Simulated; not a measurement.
# Ni4Tb4Cd2, r2SCAN: a self-consistent calculation at fixed positions

Program: an electronic-structure code (development build), plane waves with its own PAW datasets. The cell is a known structure type with other elements put in, at an estimated volume. It was generated, and needn't be a real material.

## Input

Lengths are in Å, energies in eV and positions fractional. Keys for the starting density, mixing and convergence are left out.

```yaml
crystal:
  lattice:
    - [7.427742, 0.0, 0.0]
    - [0.0, 7.427742, 0.0]
    - [0.0, 0.0, 3.758116]
  atoms:
    - { symbol: Ni, position: [0.38158, 0.88158, 0.0] }
    - { symbol: Ni, position: [0.11842, 0.38158, 0.0] }
    - { symbol: Ni, position: [0.61842, 0.11842, 0.0] }
    - { symbol: Ni, position: [0.88158, 0.61842, 0.0] }
    - { symbol: Tb, position: [0.17634, 0.67634, 0.5] }
    - { symbol: Tb, position: [0.32366, 0.17634, 0.5] }
    - { symbol: Tb, position: [0.82366, 0.32366, 0.5] }
    - { symbol: Tb, position: [0.67634, 0.82366, 0.5] }
    - { symbol: Cd, position: [0.0, 0.0, 0.0] }
    - { symbol: Cd, position: [0.5, 0.5, 0.0] }
kpoints:
  mp_grid: { grid: [3, 3, 5], shift: [0.0, 0.0, 0.0] }
magnetization:
  spin_polarized: false
scf:
  occupations: { method: fermi_dirac, width: 0.0163 }
  lower_state_search: standard
hamiltonian:
  pseudopotentials: { kind: paw }
  xc: r2scan
basis:
  ecutwfc: 500
```

## Result

- Free energy: -79725.9701 eV per cell, -7972.5970 eV per atom (its zero depends on the PAW datasets)
- Energy extrapolated to zero smearing: -79725.9636 eV per cell
- Valence electrons: 188
- k-points at the start of the run: 23 (the crystal's symmetry wasn't imposed)
- Spin: not polarised

Electrons near each atom are the smooth valence density's integral over a sphere (radii in Å: Ni 1.38, Tb 1.40, Cd 1.40). The spheres may overlap, only waves up to 11 Å⁻¹ are summed, and the values aren't ionic charges.

| Atom | Electrons |
|---|---|
| Ni 1 | 17.61 |
| Ni 2 | 17.61 |
| Ni 3 | 17.61 |
| Ni 4 | 17.61 |
| Tb 5 | 16.80 |
| Tb 6 | 16.80 |
| Tb 7 | 16.80 |
| Tb 8 | 16.80 |
| Cd 9 | 18.82 |
| Cd 10 | 18.82 |

Long-wave Fourier components of the smooth valence density, as its integral over the cell times exp(-iG·r), in electrons:

| h k l | d, Å | Re | Im |
|---|---|---|---|
| 1 1 0 | 5.252 | -13.2 | 0.00 |
| 1 -1 0 | 5.252 | -13.2 | 0.00 |
| 0 0 1 | 3.758 | 37.1 | 0.00 |
| 0 2 0 | 3.714 | 3.31 | 0.00 |
| 2 0 0 | 3.714 | 3.31 | 0.00 |
| 1 2 0 | 3.322 | 3.03 | 0.00 |
| 1 -2 0 | 3.322 | -3.03 | 0.00 |
| 2 1 0 | 3.322 | -3.03 | 0.00 |
| 2 -1 0 | 3.322 | 3.03 | 0.00 |
| 1 1 1 | 3.056 | 6.82 | 0.00 |
| 1 1 -1 | 3.056 | 6.82 | 0.00 |
| 1 -1 1 | 3.056 | 6.82 | 0.00 |
| 1 -1 -1 | 3.056 | 6.82 | 0.00 |
| 0 2 1 | 2.642 | 53.7 | 0.00 |

This state isn't known to be the ground state.
